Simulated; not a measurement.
# CaF6Pd, r2SCAN: a self-consistent calculation at fixed positions

Program: an electronic-structure code (development build), plane waves with its own PAW datasets. The cell is strained, with displaced atoms. It was generated, and needn't be a real material.

## Input

Lengths are in Å, energies in eV and positions fractional. Keys for the starting density, mixing and convergence are left out.

```yaml
crystal:
  lattice:
    - [2.756239, 4.652383, 0.00345]
    - [-2.603887, 4.564422, 0.02893]
    - [-2.678547, 1.509668, 5.00534]
  atoms:
    - { symbol: Ca, position: [0.501098, 0.999865, 0.496811] }
    - { symbol: F, position: [0.245467, 0.853512, 0.788913] }
    - { symbol: F, position: [0.902529, 0.462714, 0.79766] }
    - { symbol: F, position: [0.638431, 0.113144, 0.788589] }
    - { symbol: F, position: [0.750189, 0.151756, 0.211962] }
    - { symbol: F, position: [0.092733, 0.545587, 0.209123] }
    - { symbol: F, position: [0.358989, 0.895652, 0.217166] }
    - { symbol: Pd, position: [0.002202, 0.002412, 0.998493] }
kpoints:
  mp_grid: { grid: [4, 5, 4], shift: [0.5, 0.0, 0.5] }
magnetization:
  spin_polarized: false
scf:
  occupations: { method: fermi_dirac }
  lower_state_search: "off"
hamiltonian:
  pseudopotentials: { kind: paw }
  xc: r2scan
basis:
  ecutwfc: 500
```

## Result

- Free energy: -13668.4599 eV per cell, -1708.5575 eV per atom (its zero depends on the PAW datasets)
- Energy extrapolated to zero smearing: -13668.4599 eV per cell
- Valence electrons: 70
- k-points at the start of the run: 40
- Spin: not polarised

Electrons near each atom are the smooth valence density's integral over a sphere (radii in Å: Ca 1.40, F 0.96, Pd 1.40). The spheres may overlap, only waves up to 11 Å⁻¹ are summed, and the values aren't ionic charges.

| Atom | Electrons |
|---|---|
| Ca 1 | 8.50 |
| F 2 | 6.70 |
| F 3 | 6.73 |
| F 4 | 6.69 |
| F 5 | 6.69 |
| F 6 | 6.72 |
| F 7 | 6.70 |
| Pd 8 | 17.78 |

Long-wave Fourier components of the smooth valence density, as its integral over the cell times exp(-iG·r), in electrons:

| h k l | d, Å | Re | Im |
|---|---|---|---|
| 0 0 1 | 4.987 | 16.8 | -0.16 |
| 1 0 0 | 4.477 | 9.47 | -0.04 |
| 1 1 0 | 4.394 | 8.75 | -0.29 |
| 0 1 1 | 4.382 | 8.47 | -0.53 |
| 1 0 -1 | 3.988 | 25.1 | -0.15 |
| 1 1 1 | 3.935 | 24.0 | 0.01 |
| 0 1 0 | 3.877 | 24.7 | -0.27 |
| 1 0 1 | 2.920 | 14.0 | 0.26 |
| 0 1 2 | 2.910 | 12.5 | 0.07 |
| 1 1 -1 | 2.893 | 13.1 | -0.68 |
| 2 1 0 | 2.703 | 0.68 | -0.48 |
| 1 -1 -1 | 2.679 | 1.29 | -0.88 |
| 1 2 1 | 2.627 | 0.61 | 0.59 |
| 1 0 -2 | 2.530 | 5.11 | -0.02 |

This state isn't known to be the ground state.
